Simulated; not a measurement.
# As8Sr6, r2SCAN: a self-consistent calculation at fixed positions

Program: an electronic-structure code (development build), plane waves with its own PAW datasets. The cell is strained, with displaced atoms. It was generated, and needn't be a real material.

## Input

Lengths are in Å, energies in eV and positions fractional. Keys for the starting density, mixing and convergence are left out.

```yaml
crystal:
  lattice:
    - [-7.45722, -0.045077, 2.97452]
    - [-0.015507, -0.010329, 5.910492]
    - [0.040362, 8.597482, 2.93977]
  atoms:
    - { symbol: As, position: [0.79757, 0.889944, 0.01234] }
    - { symbol: As, position: [0.165682, 0.670587, 0.008675] }
    - { symbol: As, position: [0.668646, 0.899314, 0.524292] }
    - { symbol: As, position: [0.299579, 0.090947, 0.525251] }
    - { symbol: As, position: [0.30805, 0.370762, 0.868737] }
    - { symbol: As, position: [0.673985, 0.61456, 0.162325] }
    - { symbol: As, position: [0.146276, 0.961526, 0.378941] }
    - { symbol: As, position: [0.788171, 0.530839, 0.649367] }
    - { symbol: Sr, position: [0.983465, 0.272449, 0.963987] }
    - { symbol: Sr, position: [0.505524, 0.474369, 0.514477] }
    - { symbol: Sr, position: [0.496707, 0.181042, 0.143884] }
    - { symbol: Sr, position: [0.525136, 0.798927, 0.808048] }
    - { symbol: Sr, position: [0.986452, 0.93524, 0.639515] }
    - { symbol: Sr, position: [0.014641, 0.561632, 0.326306] }
kpoints:
  mp_grid: { grid: [3, 4, 2], shift: [0.0, 0.0, 0.5] }
magnetization:
  spin_polarized: false
scf:
  occupations: { method: fermi_dirac }
  lower_state_search: "off"
hamiltonian:
  pseudopotentials: { kind: paw }
  xc: r2scan
basis:
  ecutwfc: 500
```

## Result

- Free energy: -60258.2599 eV per cell, -4304.1614 eV per atom (its zero depends on the PAW datasets)
- Energy extrapolated to zero smearing: -60258.2520 eV per cell
- Valence electrons: 180
- k-points at the start of the run: 12
- Spin: not polarised

Electrons near each atom are the smooth valence density's integral over a sphere (radii in Å: As 1.40, Sr 1.40). The spheres may overlap, only waves up to 11 Å⁻¹ are summed, and the values aren't ionic charges.

| Atom | Electrons |
|---|---|
| As 1 | 14.30 |
| As 2 | 14.14 |
| As 3 | 14.69 |
| As 4 | 14.20 |
| As 5 | 14.25 |
| As 6 | 14.29 |
| As 7 | 14.29 |
| As 8 | 14.77 |
| Sr 9 | 8.07 |
| Sr 10 | 8.06 |
| Sr 11 | 8.13 |
| Sr 12 | 8.21 |
| Sr 13 | 8.19 |
| Sr 14 | 8.09 |

Long-wave Fourier components of the smooth valence density, as the integral over the cell of the density times exp(-iG·r), in electrons:

| h k l | d, Å | Re | Im |
|---|---|---|---|
| 0 0 1 | 8.602 | -2.60 | 5.55 |
| 1 0 0 | 7.449 | 0.45 | 4.19 |
| 1 0 -1 | 5.662 | 6.41 | 5.31 |
| 1 0 1 | 5.601 | 5.46 | -3.83 |
| 1 1 0 | 5.253 | -23.8 | -0.26 |
| 1 1 1 | 5.231 | 1.55 | 24.6 |
| 0 1 1 | 5.226 | -16.7 | -1.83 |
| 0 1 0 | 5.224 | 3.28 | 22.7 |
| 0 0 2 | 4.301 | 38.6 | -10.3 |
| 1 1 -1 | 3.985 | 3.97 | 33.7 |
| 0 1 2 | 3.965 | 35.2 | 8.57 |
| 0 1 -1 | 3.962 | -26.9 | 8.03 |
| 1 1 2 | 3.957 | -12.5 | 28.8 |
| 1 0 -2 | 3.743 | -36.3 | -18.3 |

This state isn't known to be the ground state.
